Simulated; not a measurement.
# Pr3B3Pt3, PBE: a self-consistent calculation at fixed positions

Program: an electronic-structure code (development build), plane waves with its own PAW datasets. The cell is a known structure type with other elements put in, then strained and with its atoms displaced. It was generated, and needn't be a real material.

## Input

Lengths are in Å, energies in eV and positions fractional. Keys for the starting density, mixing and convergence are left out.

```yaml
crystal:
  lattice:
    - [6.973487, -0.005891, 0.050474]
    - [-3.491846, 6.070347, 0.059642]
    - [0.027685, 0.053759, 3.740166]
  atoms:
    - { symbol: Pr, position: [0.589602, 0.997377, 0.035611] }
    - { symbol: Pr, position: [0.442175, 0.43824, 0.000559] }
    - { symbol: Pr, position: [0.983402, 0.571482, 0.000167] }
    - { symbol: B, position: [0.235099, 0.012654, 0.484321] }
    - { symbol: B, position: [0.777767, 0.782276, 0.53811] }
    - { symbol: B, position: [0.002231, 0.235681, 0.58296] }
    - { symbol: Pt, position: [0.996083, 0.008962, 0.023211] }
    - { symbol: Pt, position: [0.643757, 0.313881, 0.487374] }
    - { symbol: Pt, position: [0.318882, 0.653943, 0.558719] }
kpoints:
  mp_grid: { grid: [3, 3, 5], shift: [0.0, 0.0, 0.5] }
magnetization:
  spin_polarized: false
scf:
  occupations: { method: fermi_dirac }
  lower_state_search: "off"
hamiltonian:
  pseudopotentials: { kind: paw }
  xc: pbe
basis:
  ecutwfc: 420
```

## Result

- Free energy: -58840.8346 eV per cell, -6537.8705 eV per atom (its zero depends on the PAW datasets)
- Energy extrapolated to zero smearing: -58840.3385 eV per cell
- Valence electrons: 102
- k-points at the start of the run: 23
- Spin: not polarised

Electrons near each atom are the smooth valence density's integral over a sphere (radii in Å: Pr 1.40, B 1.15, Pt 1.40). The spheres may overlap, only waves up to 11 Å⁻¹ are summed, and the values aren't ionic charges.

| Atom | Electrons |
|---|---|
| Pr 1 | 10.64 |
| Pr 2 | 10.68 |
| Pr 3 | 10.62 |
| B 4 | 2.29 |
| B 5 | 2.35 |
| B 6 | 2.37 |
| Pt 7 | 17.05 |
| Pt 8 | 17.26 |
| Pt 9 | 17.20 |

Long-wave Fourier components of the smooth valence density, as its integral over the cell times exp(-iG·r), in electrons:

| h k l | d, Å | Re | Im |
|---|---|---|---|
| 0 1 0 | 6.066 | -4.72 | -1.91 |
| 1 -1 0 | 6.051 | -3.83 | 1.09 |
| 1 0 0 | 6.040 | -5.58 | 1.31 |
| 0 0 1 | 3.739 | 4.57 | 1.27 |
| 1 -2 0 | 3.501 | 27.6 | 9.00 |
| 1 1 0 | 3.495 | 27.6 | 12.7 |
| 2 -1 0 | 3.486 | 26.4 | -5.15 |
| 0 1 1 | 3.224 | 11.0 | -3.61 |
| 1 0 1 | 3.218 | 21.6 | 1.81 |
| 1 -1 -1 | 3.183 | 20.8 | 3.59 |
| 1 -1 1 | 3.179 | 12.0 | -0.06 |
| 0 1 -1 | 3.143 | 18.8 | 6.41 |
| 1 0 -1 | 3.142 | 11.8 | 3.57 |
| 0 2 0 | 3.033 | 11.4 | -3.78 |

This state isn't known to be the ground state.
